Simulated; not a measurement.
# Tb2Al4Ge4, PBE: a self-consistent calculation at fixed positions

Program: an electronic-structure code (development build), plane waves with its own PAW datasets. The cell is strained, with displaced atoms. It was generated, and needn't be a real material.

## Input

Lengths are in Å, energies in eV and positions fractional. Keys for the starting density, mixing and convergence are left out.

```yaml
crystal:
  lattice:
    - [6.180192, 3.706412, 0.002841]
    - [-1.99018, 3.58537, 0.036933]
    - [4.058394, 0.112082, 6.451672]
  atoms:
    - { symbol: Tb, position: [0.001655, 0.010928, 0.999367] }
    - { symbol: Tb, position: [0.501342, 0.507251, 0.993628] }
    - { symbol: Al, position: [0.34146, 0.320868, 0.637034] }
    - { symbol: Al, position: [0.825508, 0.864938, 0.666911] }
    - { symbol: Al, position: [0.151475, 0.176781, 0.371054] }
    - { symbol: Al, position: [0.665987, 0.648365, 0.350183] }
    - { symbol: Ge, position: [0.038776, 0.624892, 0.264187] }
    - { symbol: Ge, position: [0.536703, 0.116702, 0.249697] }
    - { symbol: Ge, position: [0.470396, 0.867375, 0.735984] }
    - { symbol: Ge, position: [0.969641, 0.388448, 0.741705] }
kpoints:
  mp_grid: { grid: [3, 5, 3], shift: [0.0, 0.5, 0.0] }
magnetization:
  spin_polarized: false
scf:
  occupations: { method: fermi_dirac }
  lower_state_search: "off"
hamiltonian:
  pseudopotentials: { kind: paw }
  xc: pbe
basis:
  ecutwfc: 420
```

## Result

- Free energy: -39211.0224 eV per cell, -3921.1022 eV per atom (its zero depends on the PAW datasets)
- Energy extrapolated to zero smearing: -39210.1799 eV per cell
- Valence electrons: 106
- k-points at the start of the run: 23
- Spin: not polarised

Electrons near each atom are the smooth valence density's integral over a sphere (radii in Å: Tb 1.40, Al 1.40, Ge 1.40). The spheres may overlap, only waves up to 11 Å⁻¹ are summed, and the values aren't ionic charges.

| Atom | Electrons |
|---|---|
| Tb 1 | 16.95 |
| Tb 2 | 16.97 |
| Al 3 | 2.29 |
| Al 4 | 2.34 |
| Al 5 | 2.33 |
| Al 6 | 2.28 |
| Ge 7 | 13.33 |
| Ge 8 | 13.34 |
| Ge 9 | 13.39 |
| Ge 10 | 13.43 |

Long-wave Fourier components of the smooth valence density, as the integral over the cell of the density times exp(-iG·r), in electrons:

| h k l | d, Å | Re | Im |
|---|---|---|---|
| 0 0 1 | 6.468 | 25.4 | 0.92 |
| 1 0 1 | 6.294 | -0.89 | 0.09 |
| 1 0 0 | 6.292 | -0.07 | 0.08 |
| 0 1 0 | 3.927 | -0.57 | 0.87 |
| 0 1 -1 | 3.886 | 1.12 | 0.52 |
| 1 0 2 | 3.700 | 0.39 | 1.39 |
| 1 0 -1 | 3.699 | -0.33 | 0.86 |
| 1 1 0 | 3.614 | 0.70 | -1.27 |
| 2 0 1 | 3.601 | 4.97 | 0.82 |
| 1 -1 1 | 3.512 | 3.70 | 2.13 |
| 0 0 2 | 3.234 | -16.3 | 0.10 |
| 1 1 1 | 3.177 | 57.6 | -1.27 |
| 2 0 2 | 3.147 | -7.81 | 1.25 |
| 2 0 0 | 3.146 | 59.4 | -2.31 |

This state isn't known to be the ground state. Spin polarisation was switched off, and a magnetic state may lie much lower.
